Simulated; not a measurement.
# Hf5As3, HSE06: a self-consistent calculation at fixed positions

Program: an electronic-structure code (development build), plane waves with its own PAW datasets. The cell is a crystal's, with a point defect. It was generated, and needn't be a real material.

## Input

Lengths are in Å, energies in eV and positions fractional. Keys for the starting density, mixing and convergence are left out.

```yaml
crystal:
  lattice:
    - [0.0092, 0.027117, 3.465151]
    - [4.983229, -4.914389, 1.706983]
    - [4.959162, 4.899521, -1.680702]
  atoms:
    - { symbol: Hf, position: [0.96693, 0.018788, 0.007524] }
    - { symbol: As, position: [0.042129, 0.669051, 0.760829] }
    - { symbol: As, position: [0.719704, 0.242368, 0.686417] }
    - { symbol: As, position: [0.911007, 0.334309, 0.225386] }
    - { symbol: Hf, position: [0.37049, 0.939486, 0.656623] }
    - { symbol: Hf, position: [0.274144, 0.323822, 0.933067] }
    - { symbol: Hf, position: [0.642835, 0.071706, 0.345901] }
    - { symbol: Hf, position: [0.696976, 0.672275, 0.043361] }
kpoints:
  mp_grid: { grid: [3, 2, 2], shift: [0, 0, 0] }
magnetization:
  spin_polarized: false
scf:
  occupations: { method: fermi_dirac }
hamiltonian:
  pseudopotentials: { kind: paw }
  xc: hse06
basis:
  ecutwfc: 420
```

## Result

The hybrid ran on the mesh above. Its free energy and density were then corrected to a 6×3×3 mesh, by adding the change that a PBE run showed between the two meshes.

- Free energy: -93181.6677 eV per cell, -11647.7085 eV per atom (its zero depends on the PAW datasets)
- Valence electrons: 175
- k-points at the start of the run: 8
- Spin: not polarised

Electrons near each atom are the smooth valence density's integral over a sphere (radii in Å: Hf 1.40, As 1.40). The spheres may overlap, only waves up to 11 Å⁻¹ are summed, and the values aren't ionic charges.

| Atom | Electrons |
|---|---|
| Hf 1 | 24.35 |
| As 2 | 14.45 |
| As 3 | 14.57 |
| As 4 | 14.51 |
| Hf 5 | 24.16 |
| Hf 6 | 24.45 |
| Hf 7 | 24.13 |
| Hf 8 | 24.06 |

Long-wave Fourier components of the smooth valence density, as its integral over the cell times exp(-iG·r), in electrons:

| h k l | d, Å | Re | Im |
|---|---|---|---|
| 0 1 0 | 7.005 | 32.4 | -18.3 |
| 0 0 1 | 6.983 | 39.5 | 15.3 |
| 0 1 1 | 4.971 | -32.9 | 2.19 |
| 0 1 -1 | 4.920 | -9.27 | 3.91 |
| 0 2 0 | 3.502 | -0.05 | -7.57 |
| 0 0 2 | 3.492 | 4.75 | -6.89 |
| 1 0 0 | 3.284 | 2.49 | 17.2 |
| 1 1 0 | 3.277 | -11.9 | 1.83 |
| 1 0 -1 | 3.266 | -7.87 | 1.75 |
| 1 1 -1 | 3.252 | -3.54 | -4.80 |
| 0 2 1 | 3.144 | -25.8 | -13.9 |
| 0 1 2 | 3.138 | 24.4 | 4.62 |
| 0 2 -1 | 3.118 | 0.32 | 7.83 |
| 0 1 -2 | 3.112 | -19.1 | 10.8 |

This state isn't known to be the ground state.
